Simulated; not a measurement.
# Ga2LiAl2, PBE: a self-consistent calculation at fixed positions

Program: an electronic-structure code (development build), plane waves with its own PAW datasets. The cell is a known structure type with other elements put in, then strained and with its atoms displaced. It was generated, and needn't be a real material.

## Input

Lengths are in Å, energies in eV and positions fractional. Keys for the starting density, mixing and convergence are left out.

```yaml
crystal:
  lattice:
    - [-0.013038, 4.147221, -0.150908]
    - [3.867618, -0.013038, -0.100272]
    - [2.05638, 2.261371, -5.2341]
  atoms:
    - { symbol: Ga, position: [0.351826, 0.363361, 0.239398] }
    - { symbol: Ga, position: [0.611087, 0.620943, 0.7662] }
    - { symbol: Li, position: [0.010437, 0.996513, 0.977928] }
    - { symbol: Al, position: [0.731505, 0.264155, 0.491076] }
    - { symbol: Al, position: [0.218908, 0.758259, 0.511397] }
kpoints:
  mp_grid: { grid: [5, 5, 4], shift: [0.0, 0.0, 0.0] }
magnetization:
  spin_polarized: false
scf:
  occupations: { method: fermi_dirac }
  lower_state_search: "off"
hamiltonian:
  pseudopotentials: { kind: paw }
  xc: pbe
basis:
  ecutwfc: 420
```

## Result

- Free energy: -8844.9931 eV per cell, -1768.9986 eV per atom (its zero depends on the PAW datasets)
- Energy extrapolated to zero smearing: -8844.9748 eV per cell
- Valence electrons: 35
- k-points at the start of the run: 51
- Spin: not polarised

Electrons near each atom are the smooth valence density's integral over a sphere (radii in Å: Ga 1.40, Li 1.40, Al 1.40). The spheres may overlap, only waves up to 11 Å⁻¹ are summed, and the values aren't ionic charges.

| Atom | Electrons |
|---|---|
| Ga 1 | 12.50 |
| Ga 2 | 12.50 |
| Li 3 | 2.53 |
| Al 4 | 2.45 |
| Al 5 | 2.51 |

Long-wave Fourier components of the smooth valence density, as its integral over the cell times exp(-iG·r), in electrons:

| h k l | d, Å | Re | Im |
|---|---|---|---|
| 0 0 1 | 5.093 | 0.78 | 0.33 |
| 1 0 1 | 3.938 | -14.0 | -1.45 |
| 1 0 0 | 3.738 | -11.7 | -1.75 |
| 0 1 1 | 3.676 | -13.8 | -0.16 |
| 0 1 0 | 3.552 | -11.7 | -0.63 |
| 1 -1 0 | 2.837 | 18.6 | 0.82 |
| 1 1 1 | 2.811 | 18.2 | 2.68 |
| 1 0 2 | 2.727 | 11.3 | 1.14 |
| 0 1 2 | 2.618 | 11.1 | 0.65 |
| 1 1 2 | 2.558 | 5.60 | 0.88 |
| 0 0 2 | 2.546 | -14.2 | 1.03 |
| 1 0 -1 | 2.534 | 12.5 | 1.12 |
| 1 -1 1 | 2.493 | 3.30 | 0.23 |
| 0 1 -1 | 2.488 | 12.4 | 0.55 |

This state isn't known to be the ground state.
